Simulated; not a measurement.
# Rb2Co2Cl6, r2SCAN +U: a self-consistent calculation at fixed positions

Program: an electronic-structure code (development build), plane waves with its own PAW datasets. The cell is a known structure type with other elements put in, at an estimated volume. It was generated, and needn't be a real material.

## Input

Lengths are in Å, energies in eV and positions fractional. Keys for the starting density, mixing and convergence are left out.

```yaml
crystal:
  lattice:
    - [7.142197, 0.0, 0.0]
    - [-3.571098, 6.185325, 0.0]
    - [0.0, 0.0, 5.981499]
  atoms:
    - { symbol: Rb, position: [0.3333, 0.6667, 0.75] }
    - { symbol: Rb, position: [0.6666, 0.3333, 0.25] }
    - { symbol: Co, position: [0.0, 0.0, 0.0] }
    - { symbol: Co, position: [0.0, 0.0, 0.5] }
    - { symbol: Cl, position: [0.1545, 0.8455, 0.25] }
    - { symbol: Cl, position: [0.309, 0.1545, 0.75] }
    - { symbol: Cl, position: [0.1545, 0.309, 0.25] }
    - { symbol: Cl, position: [0.8455, 0.1545, 0.75] }
    - { symbol: Cl, position: [0.691, 0.8455, 0.25] }
    - { symbol: Cl, position: [0.8455, 0.691, 0.75] }
kpoints:
  mp_grid: { grid: [3, 3, 3], shift: [0.0, 0.0, 0.5] }
magnetization:
  spin_polarized: false
scf:
  occupations: { method: fermi_dirac, width: 0.0822 }
  lower_state_search: "off"
hamiltonian:
  pseudopotentials: { kind: paw }
  xc: r2scan
  hubbard:
    projectors: all-electron-ortho-atomic
    sites: [{ species: Co, l: d, u_eff: 2.14 }]
basis:
  ecutwfc: 500
```

## Result

- Free energy: -23330.7261 eV per cell, -2333.0726 eV per atom (its zero depends on the PAW datasets)
- Energy extrapolated to zero smearing: -23330.5983 eV per cell
- Valence electrons: 94
- k-points at the start of the run: 8
- Spin: not polarised

Electrons near each atom are the smooth valence density's integral over a sphere (radii in Å: Rb 1.40, Co 1.39, Cl 1.28). The spheres may overlap, only waves up to 11 Å⁻¹ are summed, and the values aren't ionic charges.

| Atom | Electrons |
|---|---|
| Rb 1 | 7.45 |
| Rb 2 | 7.45 |
| Co 3 | 16.34 |
| Co 4 | 16.34 |
| Cl 5 | 6.24 |
| Cl 6 | 6.24 |
| Cl 7 | 6.24 |
| Cl 8 | 6.24 |
| Cl 9 | 6.24 |
| Cl 10 | 6.24 |

Eigenvalues of the Hubbard occupation matrices (for one spin):

- Co 3 3d: 0.42 0.42 0.99 0.99 0.99
- Co 4 3d: 0.42 0.42 0.99 0.99 0.99

Long-wave Fourier components of the smooth valence density, as its integral over the cell times exp(-iG·r), in electrons:

| h k l | d, Å | Re | Im |
|---|---|---|---|
| 0 1 0 | 6.185 | 33.2 | 0.00 |
| 1 0 0 | 6.185 | 33.2 | 0.00 |
| 1 -1 0 | 6.185 | 33.2 | 0.00 |
| 0 1 1 | 4.300 | -2.91 | 0.00 |
| 0 1 -1 | 4.300 | 2.91 | 0.00 |
| 1 0 1 | 4.300 | 2.90 | 0.00 |
| 1 0 -1 | 4.300 | -2.90 | 0.00 |
| 1 -1 1 | 4.300 | -2.90 | 0.00 |
| 1 -1 -1 | 4.300 | 2.90 | 0.00 |
| 1 -2 0 | 3.571 | 28.7 | 0.00 |
| 1 1 0 | 3.571 | 28.7 | 0.00 |
| 2 -1 0 | 3.571 | 28.7 | 0.01 |
| 0 2 0 | 3.093 | 10.3 | 0.00 |
| 2 0 0 | 3.093 | 10.3 | 0.00 |

This state isn't known to be the ground state.
